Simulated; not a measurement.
# CMo, PBE: a self-consistent calculation at fixed positions

Program: an electronic-structure code (development build), plane waves with its own PAW datasets. The cell is a known structure type with other elements put in, then strained and with its atoms displaced. It was generated, and needn't be a real material.

## Input

Lengths are in Å, energies in eV and positions fractional. Keys for the starting density, mixing and convergence are left out.

```yaml
crystal:
  lattice:
    - [2.821696, -0.00927, 0.008186]
    - [-0.00927, 2.781194, -0.041251]
    - [0.008186, -0.041251, 2.813349]
  atoms:
    - { symbol: C, position: [0.113338, 0.966413, 0.876632] }
    - { symbol: Mo, position: [0.44914, 0.431642, 0.597115] }
kpoints:
  mp_grid: { grid: [6, 6, 6], shift: [0.0, 0.0, 0.0] }
magnetization:
  spin_polarized: false
scf:
  occupations: { method: fermi_dirac }
  lower_state_search: "off"
hamiltonian:
  pseudopotentials: { kind: paw }
  xc: pbe
basis:
  ecutwfc: 420
```

## Result

- Free energy: -5204.2353 eV per cell, -2602.1176 eV per atom (its zero depends on the PAW datasets)
- Energy extrapolated to zero smearing: -5204.2096 eV per cell
- Valence electrons: 18
- k-points at the start of the run: 112
- Spin: not polarised

Electrons near each atom are the smooth valence density's integral over a sphere (radii in Å: C 1.06, Mo 1.40). The spheres may overlap, only waves up to 11 Å⁻¹ are summed, and the values aren't ionic charges.

| Atom | Electrons |
|---|---|
| C 1 | 4.19 |
| Mo 2 | 13.53 |

Long-wave Fourier components of the smooth valence density, as the integral over the cell of the density times exp(-iG·r), in electrons:

| h k l | d, Å | Re | Im |
|---|---|---|---|
| 1 0 0 | 2.822 | -5.17 | -3.80 |
| 0 0 1 | 2.812 | -4.32 | 5.78 |
| 0 1 0 | 2.780 | -4.35 | -2.53 |
| 0 1 -1 | 2.007 | 3.24 | 3.09 |
| 1 0 1 | 1.998 | 5.50 | -1.19 |
| 1 -1 0 | 1.987 | 4.98 | -1.45 |
| 1 0 -1 | 1.986 | 2.53 | 2.24 |
| 1 1 0 | 1.974 | 4.10 | 2.28 |
| 0 1 1 | 1.949 | 4.70 | 0.23 |
| 1 -1 1 | 1.642 | -1.51 | 1.81 |
| 1 1 -1 | 1.629 | -0.55 | -3.25 |
| 1 -1 -1 | 1.604 | -2.51 | -1.80 |
| 1 1 1 | 1.603 | -2.10 | -0.19 |
| 2 0 0 | 1.411 | 1.42 | 0.73 |

This state isn't known to be the ground state.
